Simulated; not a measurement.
# Ca2Ge2Ti2, HSE06: a self-consistent calculation at fixed positions

Program: an electronic-structure code (development build), plane waves with its own PAW datasets. The cell is a known structure type with other elements put in, then strained and with its atoms displaced. It was generated, and needn't be a real material.

## Input

Lengths are in Å, energies in eV and positions fractional. Keys for the starting density, mixing and convergence are left out.

```yaml
crystal:
  lattice:
    - [3.990461, -0.006993, 0.098862]
    - [-0.006993, 3.923878, 0.081233]
    - [0.185863, 0.15272, 7.859471]
  atoms:
    - { symbol: Ca, position: [0.283621, 0.247463, 0.671082] }
    - { symbol: Ca, position: [0.761835, 0.786522, 0.360284] }
    - { symbol: Ge, position: [0.294093, 0.30334, 0.298372] }
    - { symbol: Ge, position: [0.85795, 0.74539, 0.755604] }
    - { symbol: Ti, position: [0.741992, 0.263552, 0.943594] }
    - { symbol: Ti, position: [0.259694, 0.780567, 0.967155] }
kpoints:
  mp_grid: { grid: [3, 3, 2], shift: [0, 0, 0] }
magnetization:
  spin_polarized: false
scf:
  occupations: { method: methfessel_paxton, width: 0.1051 }
hamiltonian:
  pseudopotentials: { kind: paw }
  xc: hse06
basis:
  ecutwfc: 420
```

## Result

The hybrid ran on the mesh above. Its free energy and density were then corrected to a 5×5×3 mesh, by adding the change that a PBE run showed between the two meshes.

- Free energy: -17224.7304 eV per cell, -2870.7884 eV per atom (its zero depends on the PAW datasets)
- Valence electrons: 72
- k-points at the start of the run: 10
- Spin: not polarised

Electrons near each atom are the smooth valence density's integral over a sphere (radii in Å: Ca 1.40, Ge 1.40, Ti 1.40). The spheres may overlap, only waves up to 11 Å⁻¹ are summed, and the values aren't ionic charges.

| Atom | Electrons |
|---|---|
| Ca 1 | 8.77 |
| Ca 2 | 8.55 |
| Ge 3 | 12.92 |
| Ge 4 | 13.52 |
| Ti 5 | 11.01 |
| Ti 6 | 10.90 |

Long-wave Fourier components of the smooth valence density, as its integral over the cell times exp(-iG·r), in electrons:

| h k l | d, Å | Re | Im |
|---|---|---|---|
| 0 0 1 | 7.848 | 7.67 | 7.68 |
| 1 0 0 | 3.987 | 2.12 | -1.95 |
| 0 0 2 | 3.924 | -10.8 | 17.5 |
| 0 1 0 | 3.921 | -1.42 | 0.22 |
| 1 0 1 | 3.626 | -8.22 | 9.70 |
| 0 1 1 | 3.566 | -7.64 | 4.79 |
| 1 0 -1 | 3.487 | 9.21 | -5.72 |
| 0 1 -1 | 3.453 | 9.44 | 0.58 |
| 1 0 2 | 2.867 | -10.6 | 0.73 |
| 0 1 2 | 2.831 | -0.06 | 0.34 |
| 1 -1 0 | 2.803 | 13.4 | -7.81 |
| 1 1 0 | 2.789 | -11.9 | 11.7 |
| 1 0 -2 | 2.731 | 2.57 | 0.93 |
| 0 1 -2 | 2.720 | 6.40 | 1.21 |

This state isn't known to be the ground state.
